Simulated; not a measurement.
# Nd2Pt6Bi2O2I2, PBE: a self-consistent calculation at fixed positions

Program: an electronic-structure code (development build), plane waves with its own PAW datasets. The cell is a stack of two films. It was generated, and needn't be a real material.

## Input

Lengths are in Å, energies in eV and positions fractional. Keys for the starting density, mixing and convergence are left out.

```yaml
crystal:
  lattice:
    - [3.992488, -0.005395, 0.052389]
    - [-0.005395, 4.241923, 0.06278]
    - [0.23406, 0.280484, 18.025189]
  atoms:
    - { symbol: Nd, position: [0.703108, 0.017728, 0.173761] }
    - { symbol: Nd, position: [0.714443, 0.967886, 0.403237] }
    - { symbol: Pt, position: [0.217597, 0.967492, 0.061038] }
    - { symbol: Pt, position: [0.236235, 0.006025, 0.284563] }
    - { symbol: Pt, position: [0.228672, 0.478736, 0.171844] }
    - { symbol: Pt, position: [0.202667, 0.466974, 0.399675] }
    - { symbol: Pt, position: [0.730712, 0.497866, 0.05495] }
    - { symbol: Pt, position: [0.70825, 0.483831, 0.284207] }
    - { symbol: Bi, position: [0.955183, 0.044487, 0.791687] }
    - { symbol: Bi, position: [0.527236, 0.536447, 0.652749] }
    - { symbol: O, position: [0.008371, 0.555523, 0.71578] }
    - { symbol: O, position: [0.510157, 0.043377, 0.720438] }
    - { symbol: I, position: [0.013809, 0.05737, 0.551833] }
    - { symbol: I, position: [0.497706, 0.555463, 0.893786] }
kpoints:
  mp_grid: { grid: [5, 4, 1], shift: [0.0, 0.5, 0.0] }
magnetization:
  spin_polarized: false
scf:
  occupations: { method: fermi_dirac }
  lower_state_search: "off"
hamiltonian:
  pseudopotentials: { kind: paw }
  xc: pbe
basis:
  ecutwfc: 420
```

## Result

- Free energy: -130755.0399 eV per cell, -9339.6457 eV per atom (its zero depends on the PAW datasets)
- Energy extrapolated to zero smearing: -130754.4464 eV per cell
- Valence electrons: 212
- k-points at the start of the run: 10
- Spin: not polarised

Electrons near each atom are the smooth valence density's integral over a sphere (radii in Å: Nd 1.40, Pt 1.40, Bi 1.40, O 0.95, I 1.40). The spheres may overlap, only waves up to 11 Å⁻¹ are summed, and the values aren't ionic charges.

| Atom | Electrons |
|---|---|
| Nd 1 | 11.86 |
| Nd 2 | 11.69 |
| Pt 3 | 16.84 |
| Pt 4 | 17.06 |
| Pt 5 | 17.03 |
| Pt 6 | 16.98 |
| Pt 7 | 16.80 |
| Pt 8 | 17.02 |
| Bi 9 | 12.56 |
| Bi 10 | 12.61 |
| O 11 | 5.58 |
| O 12 | 5.59 |
| I 13 | 15.13 |
| I 14 | 15.05 |

Long-wave Fourier components of the smooth valence density, as its integral over the cell times exp(-iG·r), in electrons:

| h k l | d, Å | Re | Im |
|---|---|---|---|
| 0 0 1 | 18.014 | 4.99 | -39.8 |
| 0 0 2 | 9.007 | -23.5 | -9.56 |
| 0 0 3 | 6.005 | 9.64 | -15.0 |
| 0 0 4 | 4.504 | -9.79 | -14.6 |
| 0 1 0 | 4.240 | -9.40 | -3.46 |
| 0 1 1 | 4.156 | -16.1 | 11.9 |
| 0 1 -1 | 4.100 | -6.40 | 3.43 |
| 1 0 0 | 3.991 | -0.27 | -6.04 |
| 1 0 1 | 3.919 | -25.0 | 0.83 |
| 0 1 2 | 3.882 | -0.11 | -1.72 |
| 1 0 -1 | 3.876 | -2.49 | 3.31 |
| 0 1 -2 | 3.792 | 3.38 | 8.73 |
| 1 0 2 | 3.685 | 5.17 | -6.03 |
| 1 0 -2 | 3.614 | 6.22 | 3.85 |

This state isn't known to be the ground state.
